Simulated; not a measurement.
# P2Ir2Ba, a composed functional: a self-consistent calculation at fixed positions

Program: an electronic-structure code (development build), plane waves with its own PAW datasets. The cell is strained, with displaced atoms. It was generated, and needn't be a real material.

## Input

Lengths are in Å, energies in eV and positions fractional. Keys for the starting density, mixing and convergence are left out.

```yaml
crystal:
  lattice:
    - [0.019328, 3.859219, 0.031554]
    - [3.976512, 0.019328, -0.220171]
    - [2.348654, 1.889008, -6.061027]
  atoms:
    - { symbol: P, position: [0.357796, 0.346177, 0.336451] }
    - { symbol: P, position: [0.556152, 0.671733, 0.748866] }
    - { symbol: Ir, position: [0.673187, 0.218503, 0.529321] }
    - { symbol: Ir, position: [0.20814, 0.710517, 0.477257] }
    - { symbol: Ba, position: [0.009317, 0.06786, 0.019305] }
kpoints:
  mp_grid: { grid: [5, 5, 3], shift: [0.0, 0.5, 0.5] }
magnetization:
  spin_polarized: false
scf:
  occupations: { method: cold, width: 0.1269 }
  lower_state_search: "off"
hamiltonian:
  pseudopotentials: { kind: paw }
  xc: { exchange: { b88: 0.63, rpw86: 0.37 }, correlation: vwn5 }
basis:
  ecutwfc: 420
```

## Result

- Free energy: -31763.6240 eV per cell, -6352.7248 eV per atom (its zero depends on the PAW datasets)
- Energy extrapolated to zero smearing: -31763.6237 eV per cell
- Valence electrons: 54
- k-points at the start of the run: 38
- Spin: not polarised

Electrons near each atom are the smooth valence density's integral over a sphere (radii in Å: P 1.39, Ir 1.40, Ba 1.40). The spheres may overlap, only waves up to 11 Å⁻¹ are summed, and the values aren't ionic charges.

| Atom | Electrons |
|---|---|
| P 1 | 6.65 |
| P 2 | 5.34 |
| Ir 3 | 16.90 |
| Ir 4 | 16.59 |
| Ba 5 | 7.53 |

Long-wave Fourier components of the smooth valence density, as its integral over the cell times exp(-iG·r), in electrons:

| h k l | d, Å | Re | Im |
|---|---|---|---|
| 0 0 1 | 5.938 | -23.7 | 0.26 |
| 0 1 1 | 3.889 | 5.29 | -0.59 |
| 1 0 0 | 3.689 | -1.84 | -2.42 |
| 1 0 1 | 3.651 | 1.69 | -1.31 |
| 0 1 0 | 3.632 | 0.96 | -1.95 |
| 0 1 2 | 2.973 | -1.50 | -5.13 |
| 0 0 2 | 2.969 | 19.1 | 0.10 |
| 1 0 -1 | 2.788 | 9.63 | 3.33 |
| 1 1 1 | 2.778 | -9.95 | -12.0 |
| 1 -1 0 | 2.747 | -12.6 | -0.76 |
| 1 0 2 | 2.739 | 9.25 | -0.34 |
| 0 1 -1 | 2.651 | 2.61 | -0.80 |
| 1 -1 -1 | 2.585 | 18.6 | 4.12 |
| 1 1 2 | 2.584 | 14.8 | 7.56 |

This state isn't known to be the ground state.
